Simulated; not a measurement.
# Pt3BNd, r2SCAN +U with spin-orbit coupling: a self-consistent calculation at fixed positions

Program: an electronic-structure code (development build), plane waves with its own PAW datasets. The cell is strained, with displaced atoms. It was generated, and needn't be a real material.

## Input

Lengths are in Å, energies in eV and positions fractional. Keys for the starting density, mixing and convergence are left out.

```yaml
crystal:
  lattice:
    - [3.905477, 0.016329, 0.000758]
    - [0.016329, 3.918892, 0.000464]
    - [0.000959, 0.000587, 4.911944]
  atoms:
    - { symbol: Pt, position: [0.535028, 0.496665, 0.097302] }
    - { symbol: B, position: [0.519502, 0.530218, 0.649112] }
    - { symbol: Pt, position: [0.013995, 0.512122, 0.513026] }
    - { symbol: Pt, position: [0.49133, 0.999338, 0.47938] }
    - { symbol: Nd, position: [0.957491, 0.006082, 0.00616] }
kpoints:
  mp_grid: { grid: [5, 5, 4], shift: [0.5, 0.5, 0.5] }
magnetization:
  noncollinear: true
  spin_orbit: true
scf:
  occupations: { method: fermi_dirac }
hamiltonian:
  pseudopotentials: { kind: paw_fr }
  xc: r2scan
  hubbard:
    projectors: all-electron-ortho-atomic
    sites: [{ species: Pt, l: d, u: 8.23, j: 0.59 }]
    double_counting: amf
basis:
  ecutwfc: 500
```

## Result

- Free energy: -45022.7190 eV per cell, -9004.5438 eV per atom (its zero depends on the PAW datasets)
- Energy extrapolated to zero smearing: -45022.5455 eV per cell
- Valence electrons: 71
- k-points at the start of the run: 50
- Spin: spinor wavefunctions, with every site's spin moment under 0.01 μB

Electrons near each atom are the smooth valence density's integral over a sphere (radii in Å: Pt 1.40, B 1.15, Nd 1.40). The spheres may overlap, only waves up to 11 Å⁻¹ are summed, and the values aren't ionic charges.

| Atom | Electrons |
|---|---|
| Pt 1 | 17.42 |
| B 2 | 3.42 |
| Pt 3 | 17.40 |
| Pt 4 | 17.40 |
| Nd 5 | 11.80 |

Eigenvalues of the Hubbard occupation matrices (spin and orbital together):

- Pt 1 5d: 0.84 0.84 0.86 0.86 0.87 0.87 0.92 0.92 0.93 0.93
- Pt 3 5d: 0.79 0.79 0.85 0.85 0.90 0.90 0.92 0.92 0.95 0.95
- Pt 4 5d: 0.79 0.79 0.85 0.85 0.90 0.90 0.92 0.92 0.95 0.95

Long-wave Fourier components of the smooth valence density, as its integral over the cell times exp(-iG·r), in electrons:

| h k l | d, Å | Re | Im |
|---|---|---|---|
| 0 0 1 | 4.912 | -8.32 | -7.73 |
| 0 1 0 | 3.919 | -6.40 | 0.82 |
| 1 0 0 | 3.905 | -6.44 | 3.57 |
| 0 1 1 | 3.064 | -2.07 | 1.06 |
| 0 1 -1 | 3.063 | -1.22 | -4.09 |
| 1 0 1 | 3.058 | -0.36 | 12.3 |
| 1 0 -1 | 3.056 | -3.02 | -1.83 |
| 1 1 0 | 2.778 | -3.25 | 0.01 |
| 1 -1 0 | 2.755 | -3.54 | -0.93 |
| 0 0 2 | 2.456 | 24.5 | -8.71 |
| 1 1 1 | 2.418 | 26.9 | -4.89 |
| 1 1 -1 | 2.417 | 28.6 | 2.82 |
| 1 -1 1 | 2.403 | 26.2 | -3.76 |
| 1 -1 -1 | 2.403 | 28.7 | 3.74 |

A later search on this cell and these settings reached a state 527 meV per atom lower, so the state above isn't the ground state. An open f shell has many self-consistent states, and a run often ends in a higher one.
